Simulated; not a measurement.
# B4N4, PBE: a self-consistent calculation at fixed positions

Program: an electronic-structure code (development build), plane waves with its own PAW datasets. The cell is strained, with displaced atoms. It was generated, and needn't be a real material.

## Input

Lengths are in Å, energies in eV and positions fractional. Keys for the starting density, mixing and convergence are left out.

```yaml
crystal:
  lattice:
    - [3.648877, 2.203319, 0.014338]
    - [-1.235761, 2.23704, 0.012618]
    - [1.208791, 2.259317, 6.452822]
  atoms:
    - { symbol: B, position: [0.275809, 0.293564, 0.489741] }
    - { symbol: B, position: [0.758319, 0.764907, 0.503577] }
    - { symbol: B, position: [0.140514, 0.496005, 0.013702] }
    - { symbol: B, position: [0.707212, 0.025659, 0.998541] }
    - { symbol: "N", position: [0.980199, 0.977795, 0.000879] }
    - { symbol: "N", position: [0.487335, 0.501913, 0.024287] }
    - { symbol: "N", position: [0.452232, 0.786933, 0.497208] }
    - { symbol: "N", position: [0.867501, 0.270684, 0.512656] }
kpoints:
  mp_grid: { grid: [5, 7, 3], shift: [0.5, 0.5, 0.0] }
magnetization:
  spin_polarized: false
scf:
  occupations: { method: fermi_dirac }
  lower_state_search: "off"
hamiltonian:
  pseudopotentials: { kind: paw }
  xc: pbe
basis:
  ecutwfc: 420
```

## Result

- Free energy: -2164.7153 eV per cell, -270.5894 eV per atom (its zero depends on the PAW datasets)
- Energy extrapolated to zero smearing: -2164.7153 eV per cell
- Valence electrons: 32
- k-points at the start of the run: 53
- Spin: not polarised

Electrons near each atom are the smooth valence density's integral over a sphere (radii in Å: B 1.15, N 1.02). The spheres may overlap, only waves up to 11 Å⁻¹ are summed, and the values aren't ionic charges.

| Atom | Electrons |
|---|---|
| B 1 | 3.73 |
| B 2 | 5.42 |
| B 3 | 4.24 |
| B 4 | 5.01 |
| N 5 | 5.83 |
| N 6 | 5.28 |
| N 7 | 5.59 |
| N 8 | 5.51 |

Long-wave Fourier components of the smooth valence density, as its integral over the cell times exp(-iG·r), in electrons:

| h k l | d, Å | Re | Im |
|---|---|---|---|
| 0 0 1 | 6.439 | -0.05 | -0.73 |
| 1 0 1 | 4.052 | 1.39 | -0.51 |
| 1 0 0 | 4.036 | -0.81 | 2.46 |
| 0 0 2 | 3.220 | 20.0 | -1.71 |
| 1 0 2 | 3.033 | -0.13 | 2.44 |
| 1 0 -1 | 3.014 | 2.07 | -1.89 |
| 0 1 1 | 2.510 | 0.20 | 0.72 |
| 0 1 0 | 2.500 | 0.25 | 0.36 |
| 1 1 1 | 2.228 | 4.27 | 6.18 |
| 1 0 3 | 2.210 | 0.66 | 0.71 |
| 0 1 2 | 2.204 | 0.02 | 1.24 |
| 1 0 -2 | 2.198 | -0.62 | 1.23 |
| 0 1 -1 | 2.185 | -0.18 | -0.18 |
| 1 -1 0 | 2.154 | 2.25 | 4.87 |

This state isn't known to be the ground state.
